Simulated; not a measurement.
# Cl2Mg, LDA: a self-consistent calculation at fixed positions

Program: an electronic-structure code (development build), plane waves with its own PAW datasets. The cell matches entry 8103685 of the Crystallography Open Database, at 0.993 times its volume per atom.

## Input

Lengths are in Å, energies in eV and positions fractional. Keys for the starting density, mixing and convergence are left out.

```yaml
crystal:
  lattice:
    - [3.63270365, 0.0, 0.0]
    - [-1.81635183, 3.14601515, 0.0]
    - [0.0, 0.0, 5.91349479]
  atoms:
    - { symbol: Cl, position: [0.3333, 0.6667, 0.23] }
    - { symbol: Cl, position: [0.6667, 0.3333, 0.77] }
    - { symbol: Mg, position: [0.0, 0.0, 0.0] }
kpoints:
  mp_grid: { grid: [6, 6, 3], shift: [0.0, 0.0, 0.0] }
magnetization:
  spin_polarized: false
scf:
  occupations: { method: fermi_dirac, width: 0.0361 }
  lower_state_search: "off"
hamiltonian:
  pseudopotentials: { kind: paw }
  xc: lda
basis:
  ecutwfc: 420
```

## Result

- Free energy: -3995.3866 eV per cell, -1331.7955 eV per atom (its zero depends on the PAW datasets)
- Energy extrapolated to zero smearing: -3995.3866 eV per cell
- Valence electrons: 24
- k-points at the start of the run: 34
- Spin: not polarised

Electrons near each atom are the smooth valence density's integral over a sphere (radii in Å: Cl 1.28, Mg 1.40). The spheres may overlap, only waves up to 11 Å⁻¹ are summed, and the values aren't ionic charges.

| Atom | Electrons |
|---|---|
| Cl 1 | 6.24 |
| Cl 2 | 6.24 |
| Mg 3 | 9.08 |

Long-wave Fourier components of the smooth valence density, as its integral over the cell times exp(-iG·r), in electrons:

| h k l | d, Å | Re | Im |
|---|---|---|---|
| 0 0 1 | 5.913 | 10.2 | 0.00 |
| 0 1 0 | 3.146 | 3.43 | 0.00 |
| 1 0 0 | 3.146 | 3.43 | 0.00 |
| 1 -1 0 | 3.146 | 3.43 | 0.00 |
| 0 0 2 | 2.957 | 0.46 | 0.00 |
| 0 1 1 | 2.777 | 11.8 | 0.00 |
| 0 1 -1 | 2.777 | 1.03 | 0.00 |
| 1 0 1 | 2.777 | 1.03 | 0.00 |
| 1 0 -1 | 2.777 | 11.8 | 0.00 |
| 1 -1 1 | 2.777 | 11.7 | 0.00 |
| 1 -1 -1 | 2.777 | 1.04 | 0.00 |
| 0 1 2 | 2.155 | 8.60 | 0.00 |
| 0 1 -2 | 2.155 | 6.84 | 0.00 |
| 1 0 2 | 2.155 | 6.84 | 0.00 |

This state isn't known to be the ground state.
